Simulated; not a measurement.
# Mg2Fe4O8, r2SCAN: a self-consistent calculation at fixed positions

Program: an electronic-structure code (development build), plane waves with its own PAW datasets. The cell is a slab in vacuum. It was generated, and needn't be a real material.

## Input

Lengths are in Å, energies in eV and positions fractional. Keys for the starting density, mixing and convergence are left out.

```yaml
crystal:
  lattice:
    - [5.7887, 0.0, 0.0]
    - [-2.921427, 5.059874, 0.0]
    - [0.0, 0.0, 20.751255]
  atoms:
    - { symbol: Mg, position: [0.037042, 0.996921, 0.010447] }
    - { symbol: Mg, position: [0.341626, 0.640469, 0.075502] }
    - { symbol: Fe, position: [0.868934, 0.630114, 0.157576] }
    - { symbol: Fe, position: [0.8404, 0.114697, 0.15458] }
    - { symbol: Fe, position: [0.335119, 0.103812, 0.155123] }
    - { symbol: Fe, position: [0.659217, 0.279959, 0.04486] }
    - { symbol: O, position: [0.510162, 0.968049, 0.096642] }
    - { symbol: O, position: [0.161852, 0.756729, 0.225981] }
    - { symbol: O, position: [0.991874, 0.458185, 0.109469] }
    - { symbol: O, position: [0.046748, 0.000131, 0.101231] }
    - { symbol: O, position: [0.51379, 0.452364, 0.102443] }
    - { symbol: O, position: [0.151839, 0.309945, 0.216205] }
    - { symbol: O, position: [0.665411, 0.289802, 0.210042] }
    - { symbol: O, position: [0.655984, 0.780539, 0.21564] }
kpoints:
  mp_grid: { grid: [4, 4, 1], shift: [0.0, 0.5, 0.0] }
magnetization:
  spin_polarized: false
scf:
  occupations: { method: fermi_dirac }
  lower_state_search: "off"
hamiltonian:
  pseudopotentials: { kind: paw }
  xc: r2scan
basis:
  ecutwfc: 500
```

## Result

- Free energy: -26327.5401 eV per cell, -1880.5386 eV per atom (its zero depends on the PAW datasets)
- Energy extrapolated to zero smearing: -26327.2114 eV per cell
- Valence electrons: 132
- k-points at the start of the run: 8
- Spin: not polarised

Electrons near each atom are the smooth valence density's integral over a sphere (radii in Å: Mg 1.40, Fe 1.40, O 0.95). The spheres may overlap, only waves up to 11 Å⁻¹ are summed, and the values aren't ionic charges.

| Atom | Electrons |
|---|---|
| Mg 1 | 9.05 |
| Mg 2 | 10.30 |
| Fe 3 | 16.05 |
| Fe 4 | 15.96 |
| Fe 5 | 16.00 |
| Fe 6 | 15.59 |
| O 7 | 5.82 |
| O 8 | 5.27 |
| O 9 | 5.77 |
| O 10 | 5.76 |
| O 11 | 5.68 |
| O 12 | 5.29 |
| O 13 | 5.47 |
| O 14 | 5.31 |

Long-wave Fourier components of the smooth valence density, as the integral over the cell of the density times exp(-iG·r), in electrons:

| h k l | d, Å | Re | Im |
|---|---|---|---|
| 0 0 1 | 20.751 | 84.1 | -86.8 |
| 0 0 2 | 10.376 | -4.51 | -91.8 |
| 0 0 3 | 6.917 | -44.4 | -33.6 |
| 0 0 4 | 5.188 | -22.4 | 10.2 |
| 0 1 0 | 5.060 | 10.6 | -16.0 |
| 1 -1 0 | 5.036 | -5.84 | -17.0 |
| 1 0 0 | 5.013 | 5.75 | 12.2 |
| 0 1 1 | 4.916 | 0.48 | -18.2 |
| 0 1 -1 | 4.916 | 15.5 | -8.50 |
| 1 -1 1 | 4.894 | -13.7 | -7.38 |
| 1 -1 -1 | 4.894 | 5.81 | -16.8 |
| 1 0 1 | 4.873 | 9.37 | 3.59 |
| 1 0 -1 | 4.873 | -6.29 | 13.3 |
| 0 1 2 | 4.548 | -9.53 | -11.7 |

This state isn't known to be the ground state. Spin polarisation was switched off, and a magnetic state may lie much lower.
